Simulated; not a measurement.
# Na6O5Pb, PBE: a self-consistent calculation at fixed positions

Program: an electronic-structure code (development build), plane waves with its own PAW datasets. The cell is a slab in vacuum. It was generated, and needn't be a real material.

## Input

Lengths are in Å, energies in eV and positions fractional. Keys for the starting density, mixing and convergence are left out.

```yaml
crystal:
  lattice:
    - [6.321211, 0.0, 0.0]
    - [-1.299716, 6.18971, 0.0]
    - [0.0, 0.0, 20.59059549]
  atoms:
    - { symbol: Na, position: [0.273832, 0.354947, 0.54511722] }
    - { symbol: Na, position: [0.60538, 0.717629, 0.54801049] }
    - { symbol: Na, position: [0.990334, 0.381542, 0.41280982] }
    - { symbol: Na, position: [0.62371, 0.989897, 0.41672175] }
    - { symbol: O, position: [0.420568, 0.10711, 0.49283368] }
    - { symbol: O, position: [0.981509, 0.05828, 0.54566383] }
    - { symbol: O, position: [0.890798, 0.625169, 0.48418097] }
    - { symbol: O, position: [0.326891, 0.640189, 0.4199176] }
    - { symbol: O, position: [0.319375, 0.734236, 0.58719018] }
    - { symbol: Na, position: [0.531231, 0.42504, 0.42217245] }
    - { symbol: Na, position: [0.729386, 0.2982, 0.54531503] }
    - { symbol: Pb, position: [0.188517, 0.853713, 0.49961485] }
kpoints:
  mp_grid: { grid: [3, 3, 1], shift: [0.5, 0.0, 0.0] }
magnetization:
  spin_polarized: false
scf:
  occupations: { method: cold, width: 0.2093 }
  lower_state_search: "off"
hamiltonian:
  pseudopotentials: { kind: paw }
  xc: pbe
efield:
  axis: 3
  dipole_correction: true
basis:
  ecutwfc: 420
```

## Result

- Free energy: -23658.5592 eV per cell, -1971.5466 eV per atom (its zero depends on the PAW datasets)
- Energy extrapolated to zero smearing: -23658.5999 eV per cell
- Valence electrons: 98
- k-points at the start of the run: 5
- Spin: not polarised

Electrons near each atom are the smooth valence density's integral over a sphere (radii in Å: Na 1.40, O 0.95, Pb 1.40). The spheres may overlap, only waves up to 11 Å⁻¹ are summed, and the values aren't ionic charges.

| Atom | Electrons |
|---|---|
| Na 1 | 8.38 |
| Na 2 | 8.54 |
| Na 3 | 8.31 |
| Na 4 | 8.30 |
| O 5 | 5.69 |
| O 6 | 5.48 |
| O 7 | 5.55 |
| O 8 | 5.51 |
| O 9 | 5.51 |
| Na 10 | 8.48 |
| Na 11 | 8.30 |
| Pb 12 | 12.26 |

Long-wave Fourier components of the smooth valence density, as the integral over the cell of the density times exp(-iG·r), in electrons:

| h k l | d, Å | Re | Im |
|---|---|---|---|
| 0 0 1 | 20.591 | -90.6 | -4.45 |
| 0 0 2 | 10.295 | 70.6 | 6.31 |
| 0 0 3 | 6.864 | -43.6 | -4.08 |
| 0 1 0 | 6.190 | -5.47 | 3.57 |
| 1 0 0 | 6.186 | -9.80 | -7.27 |
| 0 1 1 | 5.928 | 1.55 | -0.04 |
| 0 1 -1 | 5.928 | 6.75 | -6.66 |
| 1 0 1 | 5.925 | 11.0 | 8.29 |
| 1 0 -1 | 5.925 | 5.88 | 5.43 |
| 0 1 2 | 5.305 | 3.23 | -2.65 |
| 0 1 -2 | 5.305 | -4.45 | 8.39 |
| 1 0 2 | 5.303 | -8.77 | -8.36 |
| 1 0 -2 | 5.303 | -0.69 | -3.40 |
| 0 0 4 | 5.148 | 16.4 | -2.14 |

This state isn't known to be the ground state.
